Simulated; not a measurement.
# Ni2TiGa, PBE0: a self-consistent calculation at fixed positions

Program: an electronic-structure code (development build), plane waves with its own PAW datasets. The cell is a known structure type with other elements put in, at an estimated volume. It was generated, and needn't be a real material.

## Input

Lengths are in Å, energies in eV and positions fractional. Keys for the starting density, mixing and convergence are left out.

```yaml
crystal:
  lattice:
    - [0.0, 2.956955, 2.956955]
    - [2.956955, 0.0, 2.956955]
    - [2.956955, 2.956955, 0.0]
  atoms:
    - { symbol: Ni, position: [0.25, 0.25, 0.25], spin: 2.0 }
    - { symbol: Ni, position: [0.75, 0.75, 0.75], spin: -2.0 }
    - { symbol: Ti, position: [0.5, 0.5, 0.5], spin: 1.0 }
    - { symbol: Ga, position: [0.0, 0.0, 0.0] }
kpoints:
  mp_grid: { grid: [5, 5, 5], shift: [0, 0, 0] }
magnetization:
  spin_polarized: true
scf:
  occupations: { method: fermi_dirac, width: 0.1137 }
hamiltonian:
  pseudopotentials: { kind: paw }
  xc: pbe0
basis:
  ecutwfc: 420
```

## Result

- Free energy: -17960.6539 eV per cell, -4490.1635 eV per atom (its zero depends on the PAW datasets)
- Energy extrapolated to zero smearing: -17960.6484 eV per cell
- Valence electrons: 61
- k-points at the start of the run: 10
- Spin: collinear
- Total spin moment of the cell: about 1.1 μB

Electrons near each atom are the smooth valence density's integral over a sphere (radii in Å: Ni 1.38, Ti 1.40, Ga 1.40). The spheres may overlap, only waves up to 11 Å⁻¹ are summed, and the values aren't ionic charges. The spin moments are the program's own, from other spheres that don't overlap.

| Atom | Electrons | Spin moment, μB |
|---|---|---|
| Ni 1 | 17.96 | 0.62 |
| Ni 2 | 17.96 | 0.62 |
| Ti 3 | 11.07 | -0.09 |
| Ga 4 | 12.57 | 0.01 |

Long-wave Fourier components of the smooth valence density, as its integral over the cell times exp(-iG·r), in electrons:

| h k l | d, Å | Re | Im |
|---|---|---|---|
| 0 0 1 | 3.414 | 1.77 | 0.00 |
| 0 1 0 | 3.414 | 1.77 | 0.00 |
| 1 0 0 | 3.414 | 1.77 | 0.00 |
| 1 1 1 | 3.414 | 1.77 | 0.00 |
| 0 1 1 | 2.957 | -11.0 | 0.00 |
| 1 0 1 | 2.957 | -10.9 | 0.00 |
| 1 1 0 | 2.957 | -11.0 | 0.00 |
| 0 1 -1 | 2.091 | 33.8 | 0.00 |
| 1 0 -1 | 2.091 | 33.9 | 0.00 |
| 1 1 2 | 2.091 | 33.9 | 0.00 |
| 1 2 1 | 2.091 | 33.9 | 0.00 |
| 1 -1 0 | 2.091 | 33.9 | 0.00 |
| 2 1 1 | 2.091 | 33.8 | 0.00 |
| 0 1 2 | 1.783 | 2.27 | 0.00 |

This state isn't known to be the ground state.
